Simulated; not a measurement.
# As4B2Rb6, r2SCAN: a self-consistent calculation at fixed positions

Program: an electronic-structure code (development build), plane waves with its own PAW datasets. The cell is a slab in vacuum. It was generated, and needn't be a real material.

## Input

Lengths are in Å, energies in eV and positions fractional. Keys for the starting density, mixing and convergence are left out.

```yaml
crystal:
  lattice:
    - [6.849593, 0.0, 0.0]
    - [2.5973, 9.515335, 0.0]
    - [0.0, 0.0, 23.31826069]
  atoms:
    - { symbol: As, position: [0.646278, 0.716339, 0.46244967] }
    - { symbol: As, position: [0.913675, 0.983043, 0.53820846] }
    - { symbol: As, position: [0.345143, 0.394927, 0.41719902] }
    - { symbol: As, position: [0.047676, 0.334483, 0.62594987] }
    - { symbol: B, position: [0.733625, 0.866844, 0.50006981] }
    - { symbol: B, position: [0.194793, 0.274041, 0.37341732] }
    - { symbol: Rb, position: [0.825919, 0.337842, 0.48647453] }
    - { symbol: Rb, position: [0.155659, 0.792374, 0.39283285] }
    - { symbol: Rb, position: [0.195587, 0.647669, 0.54527229] }
    - { symbol: Rb, position: [0.645403, 0.986619, 0.36452119] }
    - { symbol: Rb, position: [0.731594, 0.66335, 0.63547882] }
    - { symbol: Rb, position: [0.323367, 0.121253, 0.50447991] }
kpoints:
  mp_grid: { grid: [3, 2, 1], shift: [0.5, 0.5, 0.0] }
magnetization:
  spin_polarized: false
scf:
  occupations: { method: fermi_dirac, width: 0.013 }
  lower_state_search: "off"
hamiltonian:
  pseudopotentials: { kind: paw }
  xc: r2scan
efield:
  axis: 3
  dipole_correction: true
  amplitude: -0.238
basis:
  ecutwfc: 500
```

## Result

- Free energy: -39436.9138 eV per cell, -3286.4095 eV per atom (its zero depends on the PAW datasets)
- Energy extrapolated to zero smearing: -39436.9006 eV per cell
- Valence electrons: 120
- k-points at the start of the run: 3
- Spin: not polarised

Electrons near each atom are the smooth valence density's integral over a sphere (radii in Å: As 1.40, B 1.15, Rb 1.40). The spheres may overlap, only waves up to 11 Å⁻¹ are summed, and the values aren't ionic charges.

| Atom | Electrons |
|---|---|
| As 1 | 14.12 |
| As 2 | 13.97 |
| As 3 | 14.03 |
| As 4 | 13.68 |
| B 5 | 2.59 |
| B 6 | 2.25 |
| Rb 7 | 7.46 |
| Rb 8 | 7.44 |
| Rb 9 | 7.45 |
| Rb 10 | 7.44 |
| Rb 11 | 7.45 |
| Rb 12 | 7.47 |

Long-wave Fourier components of the smooth valence density, as its integral over the cell times exp(-iG·r), in electrons:

| h k l | d, Å | Re | Im |
|---|---|---|---|
| 0 0 1 | 23.318 | -102 | -2.23 |
| 0 0 2 | 11.659 | 59.6 | 5.31 |
| 0 1 0 | 9.515 | -3.41 | 2.27 |
| 0 1 1 | 8.810 | 4.72 | -9.44 |
| 0 1 -1 | 8.810 | -2.05 | 2.59 |
| 0 0 3 | 7.773 | -16.2 | -8.64 |
| 0 1 2 | 7.372 | -0.95 | 9.94 |
| 0 1 -2 | 7.372 | 8.80 | 2.15 |
| 1 0 0 | 6.608 | 11.1 | 2.65 |
| 1 0 1 | 6.357 | -14.3 | 15.1 |
| 1 0 -1 | 6.357 | -2.55 | -20.7 |
| 1 1 0 | 6.254 | -16.5 | 3.68 |
| 1 1 1 | 6.040 | 25.4 | -8.36 |
| 1 1 -1 | 6.040 | -4.24 | 0.62 |

This state isn't known to be the ground state.
